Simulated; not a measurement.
# F6AgNi, PBE +U: a self-consistent calculation at fixed positions

Program: an electronic-structure code (development build), plane waves with its own PAW datasets. The cell is a known structure type with other elements put in, then strained and with its atoms displaced. It was generated, and needn't be a real material.

## Input

Lengths are in Å, energies in eV and positions fractional. Keys for the starting density, mixing and convergence are left out.

```yaml
crystal:
  lattice:
    - [5.108354, 0.078247, 0.01229]
    - [-2.486413, 4.317078, -0.010015]
    - [-0.033722, -2.908295, 4.895575]
  atoms:
    - { symbol: F, position: [0.194526, 0.874072, 0.766039] }
    - { symbol: F, position: [0.809075, 0.036804, 0.715577] }
    - { symbol: F, position: [0.643509, 0.537205, 0.778836] }
    - { symbol: F, position: [0.761816, 0.094587, 0.243801] }
    - { symbol: F, position: [0.157443, 0.895872, 0.247825] }
    - { symbol: F, position: [0.378993, 0.437039, 0.230489] }
    - { symbol: Ag, position: [0.024887, 0.037875, 0.016533] }
    - { symbol: Ni, position: [0.515267, 0.000509, 0.488848] }
kpoints:
  mp_grid: { grid: [4, 5, 4], shift: [0.0, 0.0, 0.5] }
magnetization:
  spin_polarized: true
scf:
  occupations: { method: gaussian, width: 0.0475 }
hamiltonian:
  pseudopotentials: { kind: paw }
  xc: pbe
  hubbard:
    projectors: all-electron-ortho-atomic
    sites: [{ species: Ni, l: d, u_eff: 2.44 }]
basis:
  ecutwfc: 420
```

## Result

- Free energy: -18270.7719 eV per cell, -2283.8465 eV per atom (its zero depends on the PAW datasets)
- Energy extrapolated to zero smearing: -18270.7719 eV per cell
- Valence electrons: 79
- k-points at the start of the run: 40
- Spin: collinear
- Total spin moment of the cell: about 1.0 μB

Electrons near each atom are the smooth valence density's integral over a sphere (radii in Å: F 0.96, Ag 1.40, Ni 1.38). The spheres may overlap, only waves up to 11 Å⁻¹ are summed, and the values aren't ionic charges. The spin moments are the program's own, from other spheres that don't overlap.

| Atom | Electrons | Spin moment, μB |
|---|---|---|
| F 1 | 6.73 | -0.01 |
| F 2 | 6.72 | -0.10 |
| F 3 | 6.64 | 0.00 |
| F 4 | 6.72 | 0.01 |
| F 5 | 6.69 | -0.16 |
| F 6 | 6.77 | -0.01 |
| Ag 7 | 19.41 | -0.30 |
| Ni 8 | 17.37 | 1.52 |

Eigenvalues of the Hubbard occupation matrices (spin up; spin down):

- Ni 8 3d: 0.93 0.98 0.99 1.00 1.00; 0.10 0.20 0.99 0.99 1.00

Long-wave Fourier components of the smooth valence density, as its integral over the cell times exp(-iG·r), in electrons:

| h k l | d, Å | Re | Im |
|---|---|---|---|
| 0 0 1 | 4.893 | 1.51 | -2.90 |
| 1 0 0 | 4.276 | -0.43 | 0.77 |
| 0 1 -1 | 4.177 | 3.66 | -0.08 |
| 1 -1 0 | 4.162 | 5.04 | 0.68 |
| 1 0 -1 | 3.809 | 34.7 | -5.50 |
| 1 -1 1 | 3.748 | 33.9 | -1.96 |
| 0 1 0 | 3.742 | 36.5 | -1.10 |
| 1 0 1 | 2.840 | 16.4 | -3.59 |
| 0 1 -2 | 2.809 | 19.5 | -1.72 |
| 1 -1 -1 | 2.797 | 21.1 | -2.44 |
| 1 1 -1 | 2.558 | 14.1 | -5.97 |
| 2 -1 0 | 2.553 | 2.86 | -4.36 |
| 1 -2 1 | 2.491 | 14.1 | 4.34 |
| 1 0 -2 | 2.450 | -2.25 | 3.36 |

This state isn't known to be the ground state.
